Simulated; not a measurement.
# O4TbBi2I, PBE: a self-consistent calculation at fixed positions

Program: an electronic-structure code (development build), plane waves with its own PAW datasets. The cell is strained, with displaced atoms. It was generated, and needn't be a real material.

## Input

Lengths are in Å, energies in eV and positions fractional. Keys for the starting density, mixing and convergence are left out.

```yaml
crystal:
  lattice:
    - [3.835804, -0.009626, 0.025383]
    - [-0.009626, 3.744919, 0.033499]
    - [0.062093, 0.081947, 9.411531]
  atoms:
    - { symbol: O, position: [0.542476, 0.030288, 0.866589] }
    - { symbol: O, position: [0.035661, 0.447724, 0.861698] }
    - { symbol: O, position: [0.494871, 0.99416, 0.145837] }
    - { symbol: O, position: [0.961546, 0.497099, 0.164262] }
    - { symbol: Tb, position: [0.951732, 0.951474, 0.984284] }
    - { symbol: Bi, position: [0.520833, 0.549152, 0.750965] }
    - { symbol: Bi, position: [0.477018, 0.423716, 0.254293] }
    - { symbol: I, position: [0.000674, 0.970658, 0.520359] }
kpoints:
  mp_grid: { grid: [5, 5, 2], shift: [0.0, 0.0, 0.5] }
magnetization:
  spin_polarized: false
scf:
  occupations: { method: fermi_dirac }
  lower_state_search: "off"
hamiltonian:
  pseudopotentials: { kind: paw }
  xc: pbe
basis:
  ecutwfc: 420
```

## Result

- Free energy: -44515.8802 eV per cell, -5564.4850 eV per atom (its zero depends on the PAW datasets)
- Energy extrapolated to zero smearing: -44515.5188 eV per cell
- Valence electrons: 90
- k-points at the start of the run: 25
- Spin: not polarised

Electrons near each atom are the smooth valence density's integral over a sphere (radii in Å: O 0.95, Tb 1.40, Bi 1.40, I 1.40). The spheres may overlap, only waves up to 11 Å⁻¹ are summed, and the values aren't ionic charges.

| Atom | Electrons |
|---|---|
| O 1 | 5.85 |
| O 2 | 5.77 |
| O 3 | 5.80 |
| O 4 | 5.75 |
| Tb 5 | 17.30 |
| Bi 6 | 12.90 |
| Bi 7 | 13.16 |
| I 8 | 15.15 |

Long-wave Fourier components of the smooth valence density, as its integral over the cell times exp(-iG·r), in electrons:

| h k l | d, Å | Re | Im |
|---|---|---|---|
| 0 0 1 | 9.410 | 15.8 | 2.89 |
| 0 0 2 | 4.705 | 0.29 | 0.92 |
| 1 0 0 | 3.836 | 5.94 | 5.15 |
| 0 1 0 | 3.744 | 7.25 | 2.28 |
| 1 0 1 | 3.568 | -1.50 | 7.31 |
| 1 0 -1 | 3.535 | 2.84 | 2.01 |
| 0 1 1 | 3.501 | -3.40 | 2.79 |
| 0 1 -1 | 3.458 | 7.66 | -2.10 |
| 0 0 3 | 3.137 | -14.3 | 10.6 |
| 1 0 2 | 2.992 | 35.0 | 2.57 |
| 0 1 2 | 2.955 | 38.1 | 5.61 |
| 1 0 -2 | 2.954 | 34.6 | 3.42 |
| 0 1 -2 | 2.905 | 32.9 | 7.62 |
| 1 -1 0 | 2.686 | 16.9 | -1.15 |

This state isn't known to be the ground state.
